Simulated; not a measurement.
# I12Be4Ge4Cl, r2SCAN: a self-consistent calculation at fixed positions

Program: an electronic-structure code (development build), plane waves with its own PAW datasets. The cell is a crystal's, with a point defect. It was generated, and needn't be a real material.

## Input

Lengths are in Å, energies in eV and positions fractional. Keys for the starting density, mixing and convergence are left out.

```yaml
crystal:
  lattice:
    - [7.553587, 4.513409, -3.133558]
    - [0.005034, 9.108239, 3.256563]
    - [3.880423, -2.268559, 6.495857]
  atoms:
    - { symbol: I, position: [0.515686, 0.497286, 0.501208] }
    - { symbol: I, position: [0.003635, 0.989601, 0.5044] }
    - { symbol: I, position: [0.76046, 0.747037, 0.003411] }
    - { symbol: I, position: [0.23665, 0.250116, 0.01061] }
    - { symbol: I, position: [0.87435, 0.379649, 0.248238] }
    - { symbol: I, position: [0.394575, 0.874754, 0.254532] }
    - { symbol: I, position: [0.621159, 0.136689, 0.766076] }
    - { symbol: I, position: [0.119255, 0.633139, 0.738888] }
    - { symbol: I, position: [0.859136, 0.384441, 0.757382] }
    - { symbol: I, position: [0.388228, 0.869165, 0.752015] }
    - { symbol: I, position: [0.611075, 0.123515, 0.25191] }
    - { symbol: I, position: [0.129257, 0.630634, 0.256828] }
    - { symbol: Be, position: [0.995487, 0.009232, 0.002774] }
    - { symbol: Be, position: [0.492889, 0.500549, 0.020061] }
    - { symbol: Be, position: [0.744132, 0.757514, 0.507365] }
    - { symbol: Be, position: [0.236546, 0.251525, 0.510731] }
    - { symbol: Ge, position: [0.734109, 0.270297, 0.528979] }
    - { symbol: Ge, position: [0.220308, 0.769137, 0.54254] }
    - { symbol: Ge, position: [0.977629, 0.521145, 0.038166] }
    - { symbol: Ge, position: [0.487452, 0.031476, 0.040027] }
    - { symbol: Cl, position: [0.851241, 0.886716, 0.252926] }
kpoints:
  mp_grid: { grid: [2, 2, 3], shift: [0.0, 0.0, 0.5] }
magnetization:
  spin_polarized: false
scf:
  occupations: { method: fermi_dirac }
  lower_state_search: "off"
hamiltonian:
  pseudopotentials: { kind: paw }
  xc: r2scan
basis:
  ecutwfc: 500
```

## Result

- Free energy: -108989.2804 eV per cell, -5189.9657 eV per atom (its zero depends on the PAW datasets)
- Energy extrapolated to zero smearing: -108989.0639 eV per cell
- Valence electrons: 275
- k-points at the start of the run: 8
- Spin: not polarised

Electrons near each atom are the smooth valence density's integral over a sphere (radii in Å: I 1.40, Be 1.31, Ge 1.40, Cl 1.28). The spheres may overlap, only waves up to 11 Å⁻¹ are summed, and the values aren't ionic charges.

| Atom | Electrons |
|---|---|
| I 1 | 15.18 |
| I 2 | 15.20 |
| I 3 | 15.19 |
| I 4 | 15.13 |
| I 5 | 15.16 |
| I 6 | 15.14 |
| I 7 | 15.11 |
| I 8 | 15.18 |
| I 9 | 15.15 |
| I 10 | 15.11 |
| I 11 | 15.23 |
| I 12 | 15.12 |
| Be 13 | 0.94 |
| Be 14 | 0.93 |
| Be 15 | 0.92 |
| Be 16 | 0.93 |
| Ge 17 | 12.97 |
| Ge 18 | 13.10 |
| Ge 19 | 13.02 |
| Ge 20 | 13.08 |
| Cl 21 | 6.26 |

Long-wave Fourier components of the smooth valence density, as its integral over the cell times exp(-iG·r), in electrons:

| h k l | d, Å | Re | Im |
|---|---|---|---|
| 0 1 0 | 9.087 | 3.16 | 5.73 |
| 1 0 0 | 8.774 | 2.81 | 9.56 |
| 0 0 1 | 7.897 | 0.02 | -7.69 |
| 1 1 0 | 7.784 | -2.28 | 6.84 |
| 0 1 1 | 6.001 | 2.64 | -9.58 |
| 1 0 -1 | 5.932 | -3.72 | 4.01 |
| 0 1 -1 | 5.922 | -1.11 | 1.01 |
| 1 0 1 | 5.810 | 2.88 | 0.04 |
| 1 1 -1 | 5.563 | -105 | -16.6 |
| 1 1 1 | 5.524 | -93.3 | 16.5 |
| 1 -1 0 | 5.448 | -93.1 | -17.4 |
| 1 2 0 | 4.754 | -8.13 | 8.99 |
| 2 1 0 | 4.619 | 1.32 | 5.84 |
| 0 2 0 | 4.544 | -2.58 | 5.14 |

This state isn't known to be the ground state.
